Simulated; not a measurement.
# Sn2Sb2O6H2, PBEsol: a self-consistent calculation at fixed positions

Program: an electronic-structure code (development build), plane waves with its own PAW datasets. The cell is a known structure type with other elements put in, at an estimated volume. It was generated, and needn't be a real material.

## Input

Lengths are in Å, energies in eV and positions fractional. Keys for the starting density, mixing and convergence are left out.

```yaml
crystal:
  lattice:
    - [4.83298, 0.0, 4.156937]
    - [3.661907, -6.389874, 0.0]
    - [2.490834, 0.0, -4.156937]
  atoms:
    - { symbol: Sn, position: [0.75608, 0.27076, 0.82781] }
    - { symbol: Sn, position: [0.02684, 0.72924, 0.59857] }
    - { symbol: Sb, position: [0.36444, 0.27832, 0.25664] }
    - { symbol: Sb, position: [0.64276, 0.72168, 0.03496] }
    - { symbol: O, position: [0.5957, 0.1586, 0.1785] }
    - { symbol: O, position: [0.7543, 0.8414, 0.8371] }
    - { symbol: O, position: [0.1453, 0.4368, 0.9722] }
    - { symbol: O, position: [0.5821, 0.5632, 0.909] }
    - { symbol: O, position: [0.4087, 0.3864, 0.4878] }
    - { symbol: O, position: [0.7951, 0.6136, 0.3742] }
    - { symbol: H, position: [0.266069, 0.142695, 0.379475] }
    - { symbol: H, position: [0.408764, 0.857305, 0.02217] }
kpoints:
  mp_grid: { grid: [3, 3, 4], shift: [0.0, 0.5, 0.0] }
magnetization:
  spin_polarized: false
scf:
  occupations: { method: fermi_dirac }
  lower_state_search: "off"
hamiltonian:
  pseudopotentials: { kind: paw }
  xc: pbesol
basis:
  ecutwfc: 420
```

## Result

- Free energy: -28090.4344 eV per cell, -2340.8695 eV per atom (its zero depends on the PAW datasets)
- Energy extrapolated to zero smearing: -28090.4344 eV per cell
- Valence electrons: 96
- k-points at the start of the run: 19
- Spin: not polarised

Electrons near each atom are the smooth valence density's integral over a sphere (radii in Å: Sn 1.40, Sb 1.40, O 0.95, H 0.66). The spheres may overlap, only waves up to 11 Å⁻¹ are summed, and the values aren't ionic charges.

| Atom | Electrons |
|---|---|
| Sn 1 | 12.06 |
| Sn 2 | 12.06 |
| Sb 3 | 17.23 |
| Sb 4 | 17.23 |
| O 5 | 6.06 |
| O 6 | 6.06 |
| O 7 | 6.06 |
| O 8 | 6.06 |
| O 9 | 6.05 |
| O 10 | 6.05 |
| H 11 | 0.86 |
| H 12 | 0.86 |

Long-wave Fourier components of the smooth valence density, as its integral over the cell times exp(-iG·r), in electrons:

| h k l | d, Å | Re | Im |
|---|---|---|---|
| 0 1 0 | 6.390 | -19.4 | 0.00 |
| 1 0 0 | 5.638 | -13.9 | 18.0 |
| 1 1 0 | 5.638 | -13.9 | 18.0 |
| 0 0 1 | 4.474 | 12.8 | 0.36 |
| 0 1 1 | 4.474 | -12.8 | -0.36 |
| 1 -1 0 | 3.526 | 15.4 | -10.4 |
| 1 2 0 | 3.526 | 15.4 | -10.4 |
| 1 1 -1 | 3.485 | -7.99 | -32.4 |
| 1 -1 -1 | 3.485 | 7.99 | 32.4 |
| 0 2 0 | 3.195 | -30.0 | 0.00 |
| 0 1 -1 | 3.179 | 10.0 | 0.79 |
| 0 2 1 | 3.179 | -10.0 | 0.79 |
| 2 1 0 | 3.141 | 16.9 | 9.68 |
| 1 0 1 | 3.086 | -23.0 | 27.2 |

This state isn't known to be the ground state.
